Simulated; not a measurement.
# Os4Si4Nd2, PBE: a self-consistent calculation at fixed positions

Program: an electronic-structure code (development build), plane waves with its own PAW datasets. The cell is disordered. It was generated, and needn't be a real material.

## Input

Lengths are in Å, energies in eV and positions fractional. Keys for the starting density, mixing and convergence are left out.

```yaml
crystal:
  lattice:
    - [5.903653, -0.301118, -0.164674]
    - [-0.376147, 4.646903, -0.001177]
    - [-0.314251, 0.369582, 6.31468]
  atoms:
    - { symbol: Os, position: [0.173332, 0.979796, 0.228353] }
    - { symbol: Os, position: [0.886104, 0.927306, 0.503112] }
    - { symbol: Os, position: [0.732183, 0.397033, 0.075447] }
    - { symbol: Os, position: [0.324523, 0.52913, 0.032709] }
    - { symbol: Si, position: [0.732305, 0.819124, 0.851474] }
    - { symbol: Si, position: [0.578898, 0.17483, 0.401156] }
    - { symbol: Si, position: [0.55614, 0.927529, 0.131786] }
    - { symbol: Si, position: [0.064042, 0.446853, 0.293014] }
    - { symbol: Nd, position: [0.441665, 0.627011, 0.519855] }
    - { symbol: Nd, position: [0.261557, 0.055768, 0.792408] }
kpoints:
  mp_grid: { grid: [3, 4, 3], shift: [0.5, 0.5, 0.5] }
magnetization:
  spin_polarized: false
scf:
  occupations: { method: fermi_dirac }
  lower_state_search: "off"
hamiltonian:
  pseudopotentials: { kind: paw }
  xc: pbe
basis:
  ecutwfc: 420
```

## Result

- Free energy: -62735.9709 eV per cell, -6273.5971 eV per atom (its zero depends on the PAW datasets)
- Energy extrapolated to zero smearing: -62735.5321 eV per cell
- Valence electrons: 108
- k-points at the start of the run: 18
- Spin: not polarised

Electrons near each atom are the smooth valence density's integral over a sphere (radii in Å: Os 1.40, Si 1.40, Nd 1.40). The spheres may overlap, only waves up to 11 Å⁻¹ are summed, and the values aren't ionic charges.

| Atom | Electrons |
|---|---|
| Os 1 | 15.16 |
| Os 2 | 15.06 |
| Os 3 | 15.20 |
| Os 4 | 15.26 |
| Si 5 | 3.75 |
| Si 6 | 4.27 |
| Si 7 | 4.65 |
| Si 8 | 4.14 |
| Nd 9 | 12.09 |
| Nd 10 | 11.93 |

Long-wave Fourier components of the smooth valence density, as its integral over the cell times exp(-iG·r), in electrons:

| h k l | d, Å | Re | Im |
|---|---|---|---|
| 0 0 1 | 6.304 | 6.16 | -14.7 |
| 1 0 0 | 5.847 | -5.26 | -12.8 |
| 0 1 0 | 4.615 | 5.63 | 5.84 |
| 1 0 -1 | 4.452 | -7.44 | -2.50 |
| 1 0 1 | 4.139 | -6.23 | -11.8 |
| 1 -1 0 | 3.870 | 15.2 | -4.39 |
| 0 1 1 | 3.820 | -19.5 | -9.40 |
| 0 1 -1 | 3.635 | -15.9 | -15.1 |
| 1 -1 -1 | 3.442 | -7.69 | -14.0 |
| 1 1 0 | 3.418 | 22.6 | -6.57 |
| 1 -1 1 | 3.171 | -16.4 | -5.12 |
| 0 0 2 | 3.152 | 14.3 | -10.9 |
| 1 1 -1 | 3.010 | 3.02 | 2.07 |
| 1 1 1 | 2.999 | -2.13 | -17.8 |

This state isn't known to be the ground state.
